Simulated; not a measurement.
# O2Nd2F2, a composed functional: a self-consistent calculation at fixed positions

Program: an electronic-structure code (development build), plane waves with its own PAW datasets. The cell matches entry 1531113 of the Crystallography Open Database, at 0.980 times its volume per atom.

## Input

Lengths are in Å, energies in eV and positions fractional. Keys for the starting density, mixing and convergence are left out.

```yaml
crystal:
  lattice:
    - [1.96184962, 1.13267146, 6.49894225]
    - [-1.96184962, 1.13267146, 6.49894225]
    - [0.0, -2.26534292, 6.49894225]
  atoms:
    - { symbol: O, position: [0.1218, 0.1218, 0.1218] }
    - { symbol: O, position: [0.8782, 0.8782, 0.8782] }
    - { symbol: Nd, position: [0.2424, 0.2424, 0.2424] }
    - { symbol: Nd, position: [0.7576, 0.7576, 0.7576] }
    - { symbol: F, position: [0.3701, 0.3701, 0.3701] }
    - { symbol: F, position: [0.6299, 0.6299, 0.6299] }
kpoints:
  mp_grid: { grid: [5, 5, 5], shift: [0.0, 0.0, 0.0] }
magnetization:
  spin_polarized: false
scf:
  occupations: { method: fermi_dirac, width: 0.1179 }
  lower_state_search: "off"
hamiltonian:
  pseudopotentials: { kind: paw }
  xc: { exchange: rpw86, correlation: vwn5 }
basis:
  ecutwfc: 420
```

## Result

- Free energy: -17741.2738 eV per cell, -2956.8790 eV per atom (its zero depends on the PAW datasets)
- Energy extrapolated to zero smearing: -17740.7588 eV per cell
- Valence electrons: 54
- k-points at the start of the run: 19
- Spin: not polarised

Electrons near each atom are the smooth valence density's integral over a sphere (radii in Å: O 0.95, Nd 1.40, F 0.96). The spheres may overlap, only waves up to 11 Å⁻¹ are summed, and the values aren't ionic charges.

| Atom | Electrons |
|---|---|
| O 1 | 5.76 |
| O 2 | 5.76 |
| Nd 3 | 11.55 |
| Nd 4 | 11.55 |
| F 5 | 6.77 |
| F 6 | 6.77 |

Long-wave Fourier components of the smooth valence density, as its integral over the cell times exp(-iG·r), in electrons:

| h k l | d, Å | Re | Im |
|---|---|---|---|
| 1 1 1 | 6.499 | -0.65 | 0.00 |
| 0 0 1 | 3.348 | -0.14 | 0.00 |
| 0 1 0 | 3.348 | -0.14 | 0.00 |
| 1 0 0 | 3.348 | -0.14 | 0.00 |
| 2 2 2 | 3.249 | -13.0 | 0.00 |
| 1 1 0 | 3.209 | -14.6 | 0.00 |
| 1 0 1 | 3.209 | -14.6 | 0.00 |
| 0 1 1 | 3.209 | -14.6 | 0.00 |
| 1 1 2 | 2.788 | -7.58 | 0.00 |
| 2 1 1 | 2.788 | -7.58 | 0.00 |
| 1 2 1 | 2.788 | -7.58 | 0.00 |
| 1 2 2 | 2.562 | 2.11 | 0.00 |
| 2 1 2 | 2.562 | 2.11 | 0.00 |
| 2 2 1 | 2.562 | 2.11 | 0.00 |

A later search on this cell and these settings reached a state 1.1 meV per atom lower, so the state above isn't the ground state.
